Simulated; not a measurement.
# F4Cs2Ag, r2SCAN: a self-consistent calculation at fixed positions

Program: an electronic-structure code (development build), plane waves with its own PAW datasets. The cell is strained, with displaced atoms. It was generated, and needn't be a real material.

## Input

Lengths are in Å, energies in eV and positions fractional. Keys for the starting density, mixing and convergence are left out.

```yaml
crystal:
  lattice:
    - [0.025627, 4.529529, -0.010324]
    - [4.552547, 0.025627, 0.034392]
    - [2.235814, 2.29357, -7.08942]
  atoms:
    - { symbol: F, position: [0.174789, 0.153409, 0.701201] }
    - { symbol: F, position: [0.865235, 0.89392, 0.314455] }
    - { symbol: Cs, position: [0.314993, 0.353546, 0.286682] }
    - { symbol: Cs, position: [0.635268, 0.643209, 0.675451] }
    - { symbol: F, position: [0.547669, 0.009688, 0.957421] }
    - { symbol: F, position: [0.975865, 0.465407, 0.997998] }
    - { symbol: Ag, position: [0.978387, 0.991892, 0.009235] }
kpoints:
  mp_grid: { grid: [4, 4, 3], shift: [0.5, 0.0, 0.5] }
magnetization:
  spin_polarized: false
scf:
  occupations: { method: fermi_dirac, width: 0.0342 }
  lower_state_search: "off"
hamiltonian:
  pseudopotentials: { kind: paw }
  xc: r2scan
basis:
  ecutwfc: 500
```

## Result

- Free energy: -22218.6944 eV per cell, -3174.0992 eV per atom (its zero depends on the PAW datasets)
- Energy extrapolated to zero smearing: -22218.6827 eV per cell
- Valence electrons: 65
- k-points at the start of the run: 24
- Spin: not polarised

Electrons near each atom are the smooth valence density's integral over a sphere (radii in Å: F 0.96, Cs 1.40, Ag 1.40). The spheres may overlap, only waves up to 11 Å⁻¹ are summed, and the values aren't ionic charges.

| Atom | Electrons |
|---|---|
| F 1 | 6.68 |
| F 2 | 6.71 |
| Cs 3 | 6.69 |
| Cs 4 | 6.71 |
| F 5 | 6.68 |
| F 6 | 6.68 |
| Ag 7 | 17.90 |

Long-wave Fourier components of the smooth valence density, as the integral over the cell of the density times exp(-iG·r), in electrons:

| h k l | d, Å | Re | Im |
|---|---|---|---|
| 0 0 1 | 7.101 | 21.1 | 0.61 |
| 0 1 0 | 4.354 | 17.7 | -2.33 |
| 1 0 1 | 4.321 | 16.3 | -0.59 |
| 0 1 1 | 4.316 | 15.4 | -2.05 |
| 1 0 0 | 4.309 | 17.0 | 3.16 |
| 0 0 2 | 3.550 | 9.86 | 0.97 |
| 0 1 -1 | 3.306 | 9.17 | -1.23 |
| 1 0 2 | 3.280 | 8.64 | 4.98 |
| 1 0 -1 | 3.265 | 9.47 | 7.58 |
| 0 1 2 | 3.257 | 8.20 | 4.87 |
| 1 1 1 | 3.229 | 19.5 | -1.61 |
| 1 -1 0 | 3.193 | 19.8 | 4.05 |
| 1 1 0 | 2.948 | -2.30 | 2.59 |
| 1 1 2 | 2.931 | -4.83 | -1.07 |

This state isn't known to be the ground state.
